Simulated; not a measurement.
# O2Ca2H2, a composed functional: a self-consistent calculation at fixed positions

Program: an electronic-structure code (development build), plane waves with its own PAW datasets. The cell is a known structure type with other elements put in, at an estimated volume. It was generated, and needn't be a real material.

## Input

Lengths are in Å, energies in eV and positions fractional. Keys for the starting density, mixing and convergence are left out.

```yaml
crystal:
  lattice:
    - [3.556131, 0.0, 0.0]
    - [0.0, 3.549918, 0.0]
    - [1.424472, 0.0, 5.911203]
  atoms:
    - { symbol: O, position: [0.937, 0.25, 0.227] }
    - { symbol: O, position: [0.063, 0.75, 0.773] }
    - { symbol: Ca, position: [0.491, 0.25, 0.829] }
    - { symbol: Ca, position: [0.509, 0.75, 0.171] }
    - { symbol: H, position: [0.668, 0.25, 0.386] }
    - { symbol: H, position: [0.332, 0.75, 0.614] }
kpoints:
  mp_grid: { grid: [5, 5, 3], shift: [0.0, 0.5, 0.5] }
magnetization:
  spin_polarized: false
scf:
  occupations: { method: fermi_dirac, width: 0.0355 }
  lower_state_search: "off"
hamiltonian:
  pseudopotentials: { kind: paw }
  xc: { exchange: { rpbe: 0.68, slater: 0.32 }, correlation: lda }
basis:
  ecutwfc: 420
```

## Result

- Free energy: -4813.7215 eV per cell, -802.2869 eV per atom (its zero depends on the PAW datasets)
- Energy extrapolated to zero smearing: -4813.7156 eV per cell
- Valence electrons: 34
- k-points at the start of the run: 24
- Spin: not polarised

Electrons near each atom are the smooth valence density's integral over a sphere (radii in Å: O 0.95, Ca 1.40, H 0.66). The spheres may overlap, only waves up to 11 Å⁻¹ are summed, and the values aren't ionic charges.

| Atom | Electrons |
|---|---|
| O 1 | 5.68 |
| O 2 | 5.68 |
| Ca 3 | 8.61 |
| Ca 4 | 8.61 |
| H 5 | 0.71 |
| H 6 | 0.71 |

Long-wave Fourier components of the smooth valence density, as its integral over the cell times exp(-iG·r), in electrons:

| h k l | d, Å | Re | Im |
|---|---|---|---|
| 0 0 1 | 5.911 | 8.05 | 0.00 |
| 1 0 0 | 3.457 | -4.25 | 0.00 |
| 1 0 1 | 3.345 | 1.05 | 0.00 |
| 0 1 1 | 3.043 | 0.20 | 0.00 |
| 0 1 -1 | 3.043 | -0.20 | 0.00 |
| 0 0 2 | 2.956 | -14.4 | 0.00 |
| 1 0 -1 | 2.720 | -7.61 | 0.00 |
| 1 0 2 | 2.562 | -1.33 | 0.00 |
| 1 1 0 | 2.477 | 3.21 | 0.00 |
| 1 -1 0 | 2.477 | -3.21 | 0.00 |
| 1 1 1 | 2.435 | -15.2 | 0.00 |
| 1 -1 1 | 2.435 | 15.2 | 0.00 |
| 0 1 2 | 2.271 | 5.94 | 0.00 |
| 0 1 -2 | 2.271 | -5.94 | 0.00 |

This state isn't known to be the ground state.
